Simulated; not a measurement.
# S4Au8, a composed functional: a self-consistent calculation at fixed positions

Program: an electronic-structure code (development build), plane waves with its own PAW datasets. The cell is a slab in vacuum. It was generated, and needn't be a real material.

## Input

Lengths are in Å, energies in eV and positions fractional. Keys for the starting density, mixing and convergence are left out.

```yaml
crystal:
  lattice:
    - [5.04319, 0.0, 0.0]
    - [-0.060359, -7.195308, 0.0]
    - [0.0, 0.0, 22.48953738]
  atoms:
    - { symbol: S, position: [0.96048, 0.642855, 0.45547328] }
    - { symbol: S, position: [0.933238, 0.165092, 0.61559285] }
    - { symbol: S, position: [0.477024, 0.146159, 0.4590264] }
    - { symbol: S, position: [0.435197, 0.656092, 0.62122093] }
    - { symbol: Au, position: [0.217493, 0.128355, 0.37795353] }
    - { symbol: Au, position: [0.210563, 0.655782, 0.53749939] }
    - { symbol: Au, position: [0.732705, 0.890161, 0.45580403] }
    - { symbol: Au, position: [0.686943, 0.415739, 0.62204647] }
    - { symbol: Au, position: [0.730229, 0.374301, 0.45856885] }
    - { symbol: Au, position: [0.691938, 0.897394, 0.62021183] }
    - { symbol: Au, position: [0.23101, 0.62872, 0.38389019] }
    - { symbol: Au, position: [0.195349, 0.149785, 0.53997603] }
kpoints:
  mp_grid: { grid: [4, 3, 1], shift: [0.5, 0.5, 0.0] }
magnetization:
  spin_polarized: false
scf:
  occupations: { method: fermi_dirac }
  lower_state_search: "off"
hamiltonian:
  pseudopotentials: { kind: paw }
  xc: { exchange: r2scan, correlation: pbe }
efield:
  axis: 3
  dipole_correction: true
basis:
  ecutwfc: 500
```

## Result

- Free energy: -108911.4687 eV per cell, -9075.9557 eV per atom (its zero depends on the PAW datasets)
- Energy extrapolated to zero smearing: -108911.4041 eV per cell
- Valence electrons: 176
- k-points at the start of the run: 6
- Spin: not polarised

Electrons near each atom are the smooth valence density's integral over a sphere (radii in Å: S 1.32, Au 1.40). The spheres may overlap, only waves up to 11 Å⁻¹ are summed, and the values aren't ionic charges.

| Atom | Electrons |
|---|---|
| S 1 | 6.28 |
| S 2 | 5.86 |
| S 3 | 6.13 |
| S 4 | 6.00 |
| Au 5 | 17.78 |
| Au 6 | 18.06 |
| Au 7 | 18.11 |
| Au 8 | 18.14 |
| Au 9 | 18.19 |
| Au 10 | 18.07 |
| Au 11 | 17.90 |
| Au 12 | 18.04 |

Long-wave Fourier components of the smooth valence density, as its integral over the cell times exp(-iG·r), in electrons:

| h k l | d, Å | Re | Im |
|---|---|---|---|
| 0 0 1 | 22.489 | -148 | 4.40 |
| 0 0 2 | 11.245 | 78.8 | -4.03 |
| 0 0 3 | 7.497 | -6.34 | -2.02 |
| 0 1 0 | 7.195 | 0.31 | 0.55 |
| 0 1 1 | 6.853 | -1.77 | -2.06 |
| 0 1 -1 | 6.853 | 0.95 | 1.19 |
| 0 1 2 | 6.061 | 2.14 | 1.75 |
| 0 1 -2 | 6.061 | -0.88 | -1.71 |
| 0 0 4 | 5.622 | -35.9 | 10.1 |
| 0 1 3 | 5.191 | -1.10 | 0.62 |
| 0 1 -3 | 5.191 | -0.50 | 0.88 |
| 1 0 0 | 5.043 | -1.21 | -0.19 |
| 1 0 1 | 4.921 | -25.9 | -8.30 |
| 1 0 -1 | 4.921 | 24.8 | 8.67 |

This state isn't known to be the ground state.
